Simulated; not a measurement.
# N8Si6, r2SCAN: a self-consistent calculation at fixed positions

Program: an electronic-structure code (development build), plane waves with its own PAW datasets. The cell is strained, with displaced atoms. It was generated, and needn't be a real material.

## Input

Lengths are in Å, energies in eV and positions fractional. Keys for the starting density, mixing and convergence are left out.

```yaml
crystal:
  lattice:
    - [7.564111, 0.0348, -0.22644]
    - [-3.751918, 6.633212, 0.114975]
    - [-0.08661, 0.000775, 2.926224]
  atoms:
    - { symbol: "N", position: [0.352642, 0.663728, 0.195439] }
    - { symbol: "N", position: [0.706701, 0.338083, 0.773566] }
    - { symbol: "N", position: [0.321185, 0.996526, 0.232313] }
    - { symbol: "N", position: [0.32064, 0.345448, 0.730835] }
    - { symbol: "N", position: [0.975007, 0.309606, 0.234968] }
    - { symbol: "N", position: [0.678532, 0.984205, 0.714834] }
    - { symbol: "N", position: [0.691352, 0.655517, 0.259137] }
    - { symbol: "N", position: [0.058466, 0.730596, 0.744262] }
    - { symbol: Si, position: [0.182209, 0.773737, 0.169802] }
    - { symbol: Si, position: [0.367796, 0.173347, 0.804601] }
    - { symbol: Si, position: [0.22604, 0.432686, 0.24233] }
    - { symbol: Si, position: [0.817356, 0.216356, 0.740369] }
    - { symbol: Si, position: [0.563975, 0.821056, 0.224235] }
    - { symbol: Si, position: [0.760031, 0.640852, 0.696651] }
kpoints:
  mp_grid: { grid: [3, 3, 6], shift: [0.5, 0.0, 0.0] }
magnetization:
  spin_polarized: false
scf:
  occupations: { method: fermi_dirac, width: 0.1046 }
  lower_state_search: "off"
hamiltonian:
  pseudopotentials: { kind: paw }
  xc: r2scan
basis:
  ecutwfc: 500
```

## Result

- Free energy: -6915.5022 eV per cell, -493.9644 eV per atom (its zero depends on the PAW datasets)
- Energy extrapolated to zero smearing: -6915.5017 eV per cell
- Valence electrons: 64
- k-points at the start of the run: 28
- Spin: not polarised

Electrons near each atom are the smooth valence density's integral over a sphere (radii in Å: N 1.02, Si 1.40). The spheres may overlap, only waves up to 11 Å⁻¹ are summed, and the values aren't ionic charges.

| Atom | Electrons |
|---|---|
| N 1 | 5.74 |
| N 2 | 5.13 |
| N 3 | 5.41 |
| N 4 | 5.38 |
| N 5 | 5.35 |
| N 6 | 5.38 |
| N 7 | 5.57 |
| N 8 | 5.39 |
| Si 9 | 6.90 |
| Si 10 | 5.07 |
| Si 11 | 5.91 |
| Si 12 | 6.64 |
| Si 13 | 5.84 |
| Si 14 | 5.69 |

Long-wave Fourier components of the smooth valence density, as its integral over the cell times exp(-iG·r), in electrons:

| h k l | d, Å | Re | Im |
|---|---|---|---|
| 0 1 0 | 6.650 | -4.02 | 1.83 |
| 1 0 0 | 6.595 | -4.41 | -0.89 |
| 1 -1 0 | 6.543 | -5.26 | 1.62 |
| 1 1 0 | 3.839 | -1.66 | -1.89 |
| 1 -2 0 | 3.808 | -8.39 | -2.56 |
| 2 -1 0 | 3.777 | -7.08 | -1.98 |
| 0 2 0 | 3.325 | -8.51 | 2.32 |
| 2 0 0 | 3.297 | -11.0 | 0.68 |
| 2 -2 0 | 3.271 | -7.28 | 0.01 |
| 0 0 1 | 2.922 | 1.46 | -0.08 |
| 1 0 -1 | 2.724 | 5.23 | -2.87 |
| 1 -1 -1 | 2.721 | -7.35 | 0.04 |
| 0 1 1 | 2.676 | 5.35 | 1.34 |
| 0 1 -1 | 2.675 | -6.54 | -0.66 |

This state isn't known to be the ground state.
